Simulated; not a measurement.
# F6NaHgTl2, PBE: a self-consistent calculation at fixed positions

Program: an electronic-structure code (development build), plane waves with its own PAW datasets. The cell is a known structure type with other elements put in, then strained and with its atoms displaced. It was generated, and needn't be a real material.

## Input

Lengths are in Å, energies in eV and positions fractional. Keys for the starting density, mixing and convergence are left out.

```yaml
crystal:
  lattice:
    - [0.163031, 4.237761, 4.265318]
    - [4.535602, -0.058913, 4.487262]
    - [4.307608, 4.231711, 0.169081]
  atoms:
    - { symbol: F, position: [0.799432, 0.183791, 0.263729] }
    - { symbol: F, position: [0.235226, 0.749923, 0.238233] }
    - { symbol: F, position: [0.314652, 0.705405, 0.7593] }
    - { symbol: F, position: [0.797987, 0.196212, 0.736896] }
    - { symbol: F, position: [0.233771, 0.260557, 0.772514] }
    - { symbol: F, position: [0.764721, 0.771586, 0.263721] }
    - { symbol: Na, position: [0.531544, 0.480934, 0.452126] }
    - { symbol: Hg, position: [0.018012, 0.023477, 0.991472] }
    - { symbol: Tl, position: [0.26976, 0.235459, 0.203824] }
    - { symbol: Tl, position: [0.739808, 0.765887, 0.729419] }
kpoints:
  mp_grid: { grid: [4, 4, 4], shift: [0.5, 0.0, 0.5] }
magnetization:
  spin_polarized: false
scf:
  occupations: { method: fermi_dirac }
  lower_state_search: "off"
hamiltonian:
  pseudopotentials: { kind: paw }
  xc: pbe
basis:
  ecutwfc: 420
```

## Result

- Free energy: -43036.8249 eV per cell, -4303.6825 eV per atom (its zero depends on the PAW datasets)
- Energy extrapolated to zero smearing: -43036.7274 eV per cell
- Valence electrons: 97
- k-points at the start of the run: 32
- Spin: not polarised

Electrons near each atom are the smooth valence density's integral over a sphere (radii in Å: F 0.96, Na 1.40, Hg 1.40, Tl 1.40). The spheres may overlap, only waves up to 11 Å⁻¹ are summed, and the values aren't ionic charges.

| Atom | Electrons |
|---|---|
| F 1 | 6.79 |
| F 2 | 6.71 |
| F 3 | 6.63 |
| F 4 | 6.68 |
| F 5 | 6.73 |
| F 6 | 6.65 |
| Na 7 | 8.49 |
| Hg 8 | 19.15 |
| Tl 9 | 11.11 |
| Tl 10 | 11.12 |

Long-wave Fourier components of the smooth valence density, as its integral over the cell times exp(-iG·r), in electrons:

| h k l | d, Å | Re | Im |
|---|---|---|---|
| 0 1 0 | 5.155 | 13.9 | -2.61 |
| 1 1 1 | 5.062 | 9.80 | -5.59 |
| 1 0 0 | 4.815 | 9.80 | -0.33 |
| 0 0 1 | 4.807 | 10.4 | -1.06 |
| 0 1 1 | 4.326 | 16.6 | -5.12 |
| 1 1 0 | 4.278 | 16.6 | -2.04 |
| 1 0 1 | 4.264 | 16.3 | -9.65 |
| 1 2 1 | 3.189 | 22.1 | 4.20 |
| 1 -1 0 | 3.059 | 25.4 | 9.15 |
| 0 1 -1 | 3.037 | 20.8 | -3.25 |
| 1 1 2 | 3.015 | 19.7 | 2.34 |
| 2 1 1 | 3.003 | 20.8 | -4.64 |
| 1 0 -1 | 2.913 | 20.0 | -8.43 |
| 0 2 1 | 2.684 | 4.79 | -6.07 |

This state isn't known to be the ground state.
